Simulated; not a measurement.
# K3Zr, PBE0: a self-consistent calculation at fixed positions

Program: an electronic-structure code (development build), plane waves with its own PAW datasets. The cell is a known structure type with other elements put in, at an estimated volume. It was generated, and needn't be a real material.

## Input

Lengths are in Å, energies in eV and positions fractional. Keys for the starting density, mixing and convergence are left out.

```yaml
crystal:
  lattice:
    - [4.942803, 0.0, 0.0]
    - [0.0, 4.942803, 0.0]
    - [0.0, 0.0, 4.942803]
  atoms:
    - { symbol: K, position: [0.0, 0.5, 0.5] }
    - { symbol: K, position: [0.5, 0.0, 0.5] }
    - { symbol: K, position: [0.5, 0.5, 0.0] }
    - { symbol: Zr, position: [0.0, 0.0, 0.0] }
kpoints:
  mp_grid: { grid: [2, 2, 2], shift: [0, 0, 0] }
magnetization:
  spin_polarized: false
scf:
  occupations: { method: fermi_dirac, width: 0.0739 }
hamiltonian:
  pseudopotentials: { kind: paw }
  xc: pbe0
basis:
  ecutwfc: 420
```

## Result

The hybrid ran on the mesh above. Its free energy and density were then corrected to a 4×4×4 mesh, by adding the change that a PBE run showed between the two meshes.

- Free energy: -8795.5965 eV per cell, -2198.8991 eV per atom (its zero depends on the PAW datasets)
- Valence electrons: 39
- k-points at the start of the run: 4
- Spin: not polarised

Electrons near each atom are the smooth valence density's integral over a sphere (radii in Å: K 1.40, Zr 1.40). The spheres may overlap, only waves up to 11 Å⁻¹ are summed, and the values aren't ionic charges.

| Atom | Electrons |
|---|---|
| K 1 | 7.96 |
| K 2 | 7.96 |
| K 3 | 7.96 |
| Zr 4 | 9.68 |

Long-wave Fourier components of the smooth valence density, as its integral over the cell times exp(-iG·r), in electrons:

| h k l | d, Å | Re | Im |
|---|---|---|---|
| 0 0 1 | 4.943 | 2.06 | 0.00 |
| 0 1 0 | 4.943 | 2.06 | 0.00 |
| 1 0 0 | 4.943 | 2.06 | 0.00 |
| 0 1 1 | 3.495 | 0.84 | 0.00 |
| 0 1 -1 | 3.495 | 0.84 | 0.00 |
| 1 0 1 | 3.495 | 0.84 | 0.00 |
| 1 0 -1 | 3.495 | 0.84 | 0.00 |
| 1 1 0 | 3.495 | 0.84 | 0.00 |
| 1 -1 0 | 3.495 | 0.84 | 0.00 |
| 1 1 1 | 2.854 | 19.6 | 0.00 |
| 1 1 -1 | 2.854 | 19.6 | 0.00 |
| 1 -1 1 | 2.854 | 19.6 | 0.00 |
| 1 -1 -1 | 2.854 | 19.6 | 0.00 |
| 0 0 2 | 2.471 | 17.0 | 0.00 |

This state isn't known to be the ground state.
